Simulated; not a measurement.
# ZrCs2P6, PBE: a self-consistent calculation at fixed positions

Program: an electronic-structure code (development build), plane waves with its own PAW datasets. The cell is a known structure type with other elements put in, at an estimated volume. It was generated, and needn't be a real material.

## Input

Lengths are in Å, energies in eV and positions fractional. Keys for the starting density, mixing and convergence are left out.

```yaml
crystal:
  lattice:
    - [3.407543, 5.902034, 0.0]
    - [-3.407543, 5.902034, 0.0]
    - [0.0, 0.0, 5.332618]
  atoms:
    - { symbol: Zr, position: [0.0, 0.0, 0.0] }
    - { symbol: Cs, position: [0.3333, 0.3334, 0.692] }
    - { symbol: Cs, position: [0.6667, 0.6666, 0.308] }
    - { symbol: P, position: [0.16, 0.68, 0.198] }
    - { symbol: P, position: [0.16, 0.16, 0.198] }
    - { symbol: P, position: [0.68, 0.16, 0.198] }
    - { symbol: P, position: [0.84, 0.32, 0.802] }
    - { symbol: P, position: [0.32, 0.84, 0.802] }
    - { symbol: P, position: [0.84, 0.84, 0.802] }
kpoints:
  mp_grid: { grid: [3, 3, 4], shift: [0.0, 0.0, 0.5] }
magnetization:
  spin_polarized: false
scf:
  occupations: { method: fermi_dirac }
  lower_state_search: "off"
hamiltonian:
  pseudopotentials: { kind: paw }
  xc: pbe
basis:
  ecutwfc: 420
```

## Result

- Free energy: -20050.1925 eV per cell, -2227.7992 eV per atom (its zero depends on the PAW datasets)
- Energy extrapolated to zero smearing: -20050.0907 eV per cell
- Valence electrons: 60
- k-points at the start of the run: 12
- Spin: not polarised

Electrons near each atom are the smooth valence density's integral over a sphere (radii in Å: Zr 1.40, Cs 1.40, P 1.39). The spheres may overlap, only waves up to 11 Å⁻¹ are summed, and the values aren't ionic charges.

| Atom | Electrons |
|---|---|
| Zr 1 | 12.01 |
| Cs 2 | 6.74 |
| Cs 3 | 6.74 |
| P 4 | 4.49 |
| P 5 | 4.49 |
| P 6 | 4.49 |
| P 7 | 4.49 |
| P 8 | 4.49 |
| P 9 | 4.49 |

Long-wave Fourier components of the smooth valence density, as its integral over the cell times exp(-iG·r), in electrons:

| h k l | d, Å | Re | Im |
|---|---|---|---|
| 0 1 0 | 5.902 | 8.32 | 0.00 |
| 1 0 0 | 5.902 | 8.32 | 0.00 |
| 1 1 0 | 5.902 | 8.32 | 0.00 |
| 0 0 1 | 5.333 | 12.1 | 0.00 |
| 0 1 1 | 3.957 | 14.0 | 0.00 |
| 0 1 -1 | 3.957 | 7.29 | 0.00 |
| 1 0 1 | 3.957 | 14.0 | 0.00 |
| 1 0 -1 | 3.957 | 7.29 | 0.00 |
| 1 1 1 | 3.957 | 7.29 | 0.00 |
| 1 1 -1 | 3.957 | 14.0 | 0.00 |
| 1 2 0 | 3.408 | 10.3 | 0.00 |
| 1 -1 0 | 3.408 | 10.3 | 0.00 |
| 2 1 0 | 3.408 | 10.3 | 0.00 |
| 0 2 0 | 2.951 | -1.90 | 0.00 |

This state isn't known to be the ground state.
